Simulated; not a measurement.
# Pd4Pb2La4H, LDA: a self-consistent calculation at fixed positions

Program: an electronic-structure code (development build), plane waves with its own PAW datasets. The cell is a crystal's, with a point defect. It was generated, and needn't be a real material.

## Input

Lengths are in Å, energies in eV and positions fractional. Keys for the starting density, mixing and convergence are left out.

```yaml
crystal:
  lattice:
    - [8.016006, 0.105377, -0.137241]
    - [0.105377, 7.873132, -0.014507]
    - [-0.067898, -0.007177, 4.03358]
  atoms:
    - { symbol: Pd, position: [0.371002, 0.881491, 0.986904] }
    - { symbol: Pd, position: [0.125199, 0.378378, 0.999818] }
    - { symbol: Pd, position: [0.623245, 0.110819, 0.996309] }
    - { symbol: Pd, position: [0.8799, 0.633798, 0.00492] }
    - { symbol: Pb, position: [0.010588, 0.996037, 0.010884] }
    - { symbol: Pb, position: [0.50018, 0.49326, 0.005224] }
    - { symbol: La, position: [0.18598, 0.679221, 0.502142] }
    - { symbol: La, position: [0.30376, 0.194294, 0.48705] }
    - { symbol: La, position: [0.823933, 0.325442, 0.51261] }
    - { symbol: La, position: [0.673232, 0.81595, 0.523015] }
    - { symbol: H, position: [0.495126, 0.527789, 0.552936] }
kpoints:
  mp_grid: { grid: [3, 3, 5], shift: [0.5, 0.5, 0.5] }
magnetization:
  spin_polarized: false
scf:
  occupations: { method: fermi_dirac }
  lower_state_search: "off"
hamiltonian:
  pseudopotentials: { kind: paw }
  xc: lda
total_charge: -1
basis:
  ecutwfc: 420
```

## Result

- Free energy: -74896.9724 eV per cell, -6808.8157 eV per atom (its zero depends on the PAW datasets)
- Energy extrapolated to zero smearing: -74896.8723 eV per cell
- Valence electrons: 146
- k-points at the start of the run: 23
- Spin: not polarised

Electrons near each atom are the smooth valence density's integral over a sphere (radii in Å: Pd 1.40, Pb 1.40, La 1.40, H 0.66). The spheres may overlap, only waves up to 11 Å⁻¹ are summed, and the values aren't ionic charges.

| Atom | Electrons |
|---|---|
| Pd 1 | 17.37 |
| Pd 2 | 17.43 |
| Pd 3 | 17.32 |
| Pd 4 | 17.37 |
| Pb 5 | 12.15 |
| Pb 6 | 12.27 |
| La 7 | 8.28 |
| La 8 | 8.31 |
| La 9 | 8.24 |
| La 10 | 8.28 |
| H 11 | 0.64 |

Long-wave Fourier components of the smooth valence density, as its integral over the cell times exp(-iG·r), in electrons:

| h k l | d, Å | Re | Im |
|---|---|---|---|
| 1 0 0 | 8.010 | -0.01 | -2.45 |
| 0 1 0 | 7.871 | -0.26 | 1.36 |
| 1 1 0 | 5.690 | -15.6 | 0.41 |
| 1 -1 0 | 5.542 | -12.5 | 0.26 |
| 0 0 1 | 4.032 | 51.0 | 1.27 |
| 2 0 0 | 4.005 | 4.57 | -1.99 |
| 0 2 0 | 3.936 | 6.78 | 1.96 |
| 1 0 -1 | 3.651 | 1.37 | 1.16 |
| 2 1 0 | 3.608 | -23.4 | -1.23 |
| 0 1 -1 | 3.593 | 3.93 | 0.23 |
| 0 1 1 | 3.584 | 1.80 | 1.63 |
| 1 2 0 | 3.570 | 19.5 | -0.60 |
| 1 0 1 | 3.553 | 0.24 | -2.43 |
| 2 -1 0 | 3.532 | 21.1 | -2.34 |

This state isn't known to be the ground state.
